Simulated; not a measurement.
# Cd2Tb2F12, PBE: a self-consistent calculation at fixed positions

Program: an electronic-structure code (development build), plane waves with its own PAW datasets. The cell is disordered. It was generated, and needn't be a real material.

## Input

Lengths are in Å, energies in eV and positions fractional. Keys for the starting density, mixing and convergence are left out.

```yaml
crystal:
  lattice:
    - [5.723243, -0.598039, 1.571424]
    - [0.526554, 6.091421, -0.143243]
    - [-0.721725, -0.03938, 5.948692]
  atoms:
    - { symbol: Cd, position: [0.235681, 0.647769, 0.077847] }
    - { symbol: Cd, position: [0.735292, 0.101547, 0.335034] }
    - { symbol: Tb, position: [0.469932, 0.139717, 0.872885] }
    - { symbol: Tb, position: [0.05642, 0.442568, 0.605943] }
    - { symbol: F, position: [0.796472, 0.380621, 0.054532] }
    - { symbol: F, position: [0.595248, 0.793818, 0.139859] }
    - { symbol: F, position: [0.378766, 0.757993, 0.650333] }
    - { symbol: F, position: [0.217532, 0.113316, 0.295296] }
    - { symbol: F, position: [0.83569, 0.5849, 0.267274] }
    - { symbol: F, position: [0.640856, 0.571183, 0.911819] }
    - { symbol: F, position: [0.425731, 0.332715, 0.29675] }
    - { symbol: F, position: [0.64042, 0.62174, 0.619652] }
    - { symbol: F, position: [0.878846, 0.77273, 0.001662] }
    - { symbol: F, position: [0.535768, 0.598985, 0.355403] }
    - { symbol: F, position: [0.805246, 0.857279, 0.68762] }
    - { symbol: F, position: [0.944777, 0.054954, 0.950617] }
kpoints:
  mp_grid: { grid: [3, 3, 3], shift: [0.5, 0.5, 0.5] }
magnetization:
  spin_polarized: false
scf:
  occupations: { method: fermi_dirac }
  lower_state_search: "off"
hamiltonian:
  pseudopotentials: { kind: paw }
  xc: pbe
basis:
  ecutwfc: 420
```

## Result

- Free energy: -46062.3922 eV per cell, -2878.8995 eV per atom (its zero depends on the PAW datasets)
- Energy extrapolated to zero smearing: -46061.3819 eV per cell
- Valence electrons: 162
- k-points at the start of the run: 14
- Spin: not polarised

Electrons near each atom are the smooth valence density's integral over a sphere (radii in Å: Cd 1.40, Tb 1.40, F 0.96). The spheres may overlap, only waves up to 11 Å⁻¹ are summed, and the values aren't ionic charges.

| Atom | Electrons |
|---|---|
| Cd 1 | 18.47 |
| Cd 2 | 18.46 |
| Tb 3 | 16.62 |
| Tb 4 | 16.62 |
| F 5 | 6.64 |
| F 6 | 6.67 |
| F 7 | 6.65 |
| F 8 | 6.62 |
| F 9 | 6.63 |
| F 10 | 6.61 |
| F 11 | 6.64 |
| F 12 | 6.58 |
| F 13 | 6.60 |
| F 14 | 6.59 |
| F 15 | 6.60 |
| F 16 | 6.59 |

Long-wave Fourier components of the smooth valence density, as the integral over the cell of the density times exp(-iG·r), in electrons:

| h k l | d, Å | Re | Im |
|---|---|---|---|
| 0 1 0 | 6.110 | -12.5 | 8.05 |
| 0 0 1 | 5.924 | 14.3 | -12.4 |
| 1 0 0 | 5.900 | -11.6 | 17.7 |
| 1 0 1 | 4.523 | 1.45 | -1.20 |
| 0 1 -1 | 4.334 | 9.51 | 10.9 |
| 1 -1 0 | 4.282 | -7.09 | 12.0 |
| 1 1 0 | 4.207 | -6.38 | 10.3 |
| 0 1 1 | 4.176 | 0.49 | 9.33 |
| 1 0 -1 | 3.905 | -8.55 | -6.85 |
| 1 -1 1 | 3.711 | 1.55 | -16.0 |
| 1 1 1 | 3.564 | 15.5 | -8.78 |
| 1 1 -1 | 3.310 | 4.65 | 24.4 |
| 1 -1 -1 | 3.272 | -6.57 | -15.8 |
| 0 2 0 | 3.055 | 0.96 | -37.6 |

This state isn't known to be the ground state. Spin polarisation was switched off, and a magnetic state may lie much lower.
